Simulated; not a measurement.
# AuPr, HSE06: a self-consistent calculation at fixed positions

Program: an electronic-structure code (development build), plane waves with its own PAW datasets. The cell is a known structure type with other elements put in, at an estimated volume. It was generated, and needn't be a real material.

## Input

Lengths are in Å, energies in eV and positions fractional. Keys for the starting density, mixing and convergence are left out.

```yaml
crystal:
  lattice:
    - [3.6275, 0.0, 0.0]
    - [0.0, 3.6275, 0.0]
    - [0.0, 0.0, 3.6275]
  atoms:
    - { symbol: Au, position: [0.0, 0.0, 0.0] }
    - { symbol: Pr, position: [0.5, 0.5, 0.5] }
kpoints:
  mp_grid: { grid: [3, 3, 3], shift: [0, 0, 0] }
magnetization:
  spin_polarized: false
scf:
  occupations: { method: fermi_dirac, width: 0.0659 }
hamiltonian:
  pseudopotentials: { kind: paw }
  xc: hse06
basis:
  ecutwfc: 420
```

## Result

The hybrid ran on the mesh above. Its free energy and density were then corrected to a 5×5×5 mesh, by adding the change that a PBE run showed between the two meshes.

- Free energy: -20089.7220 eV per cell, -10044.8610 eV per atom (its zero depends on the PAW datasets)
- Valence electrons: 32
- Spin: not polarised

Electrons near each atom are the smooth valence density's integral over a sphere (radii in Å: Au 1.40, Pr 1.40). The spheres may overlap, only waves up to 11 Å⁻¹ are summed, and the values aren't ionic charges.

| Atom | Electrons |
|---|---|
| Au 1 | 17.96 |
| Pr 2 | 10.42 |

Long-wave Fourier components of the smooth valence density, as its integral over the cell times exp(-iG·r), in electrons:

| h k l | d, Å | Re | Im |
|---|---|---|---|
| 0 0 1 | 3.627 | 6.58 | 0.00 |
| 0 1 0 | 3.627 | 6.58 | 0.00 |
| 1 0 0 | 3.627 | 6.58 | 0.00 |
| 0 1 1 | 2.565 | 14.3 | 0.00 |
| 0 1 -1 | 2.565 | 14.3 | 0.00 |
| 1 0 1 | 2.565 | 14.3 | 0.00 |
| 1 0 -1 | 2.565 | 14.3 | 0.00 |
| 1 1 0 | 2.565 | 14.3 | 0.00 |
| 1 -1 0 | 2.565 | 14.3 | 0.00 |
| 1 1 1 | 2.094 | 4.70 | 0.00 |
| 1 1 -1 | 2.094 | 4.70 | 0.00 |
| 1 -1 1 | 2.094 | 4.70 | 0.00 |
| 1 -1 -1 | 2.094 | 4.66 | 0.00 |
| 0 0 2 | 1.814 | 7.54 | 0.00 |

A later search on this cell and these settings reached a state 161 meV per atom lower, so the state above isn't the ground state.
